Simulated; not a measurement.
# SbI4, PBE: a self-consistent calculation at fixed positions

Program: an electronic-structure code (development build), plane waves with its own PAW datasets. The cell is a known structure type with other elements put in, then strained and with its atoms displaced. It was generated, and needn't be a real material.

## Input

Lengths are in Å, energies in eV and positions fractional. Keys for the starting density, mixing and convergence are left out.

```yaml
crystal:
  lattice:
    - [6.011568, 0.003953, -0.003089]
    - [0.003953, 6.004231, -0.010868]
    - [-0.003089, -0.010868, 6.015367]
  atoms:
    - { symbol: Sb, position: [0.002114, 0.010112, 0.953021] }
    - { symbol: I, position: [0.311237, 0.273697, 0.246613] }
    - { symbol: I, position: [0.743147, 0.780152, 0.312692] }
    - { symbol: I, position: [0.243151, 0.707214, 0.727825] }
    - { symbol: I, position: [0.769264, 0.260919, 0.788158] }
kpoints:
  mp_grid: { grid: [3, 3, 3], shift: [0.5, 0.0, 0.5] }
magnetization:
  spin_polarized: false
scf:
  occupations: { method: fermi_dirac, width: 0.0326 }
  lower_state_search: "off"
hamiltonian:
  pseudopotentials: { kind: paw }
  xc: pbe
basis:
  ecutwfc: 420
```

## Result

- Free energy: -36534.7203 eV per cell, -7306.9441 eV per atom (its zero depends on the PAW datasets)
- Energy extrapolated to zero smearing: -36534.7152 eV per cell
- Valence electrons: 83
- k-points at the start of the run: 14
- Spin: not polarised

Electrons near each atom are the smooth valence density's integral over a sphere (radii in Å: Sb 1.40, I 1.40). The spheres may overlap, only waves up to 11 Å⁻¹ are summed, and the values aren't ionic charges.

| Atom | Electrons |
|---|---|
| Sb 1 | 13.26 |
| I 2 | 15.02 |
| I 3 | 15.02 |
| I 4 | 15.07 |
| I 5 | 15.29 |

Long-wave Fourier components of the smooth valence density, as its integral over the cell times exp(-iG·r), in electrons:

| h k l | d, Å | Re | Im |
|---|---|---|---|
| 0 0 1 | 6.015 | 8.22 | 3.93 |
| 1 0 0 | 6.012 | 8.92 | 0.69 |
| 0 1 0 | 6.004 | 8.35 | -1.29 |
| 0 1 -1 | 4.257 | 10.4 | -9.20 |
| 1 0 -1 | 4.254 | 10.4 | -11.1 |
| 1 1 0 | 4.251 | 11.8 | 9.08 |
| 1 0 1 | 4.250 | 11.2 | 10.1 |
| 1 -1 0 | 4.245 | 10.5 | 4.09 |
| 0 1 1 | 4.242 | 8.96 | -11.8 |
| 1 1 -1 | 3.477 | 8.52 | -46.7 |
| 1 -1 1 | 3.472 | 0.73 | -41.0 |
| 1 1 1 | 3.466 | 20.7 | 42.2 |
| 1 -1 -1 | 3.466 | 7.74 | 39.5 |
| 0 0 2 | 3.008 | -28.5 | 13.6 |

This state isn't known to be the ground state.
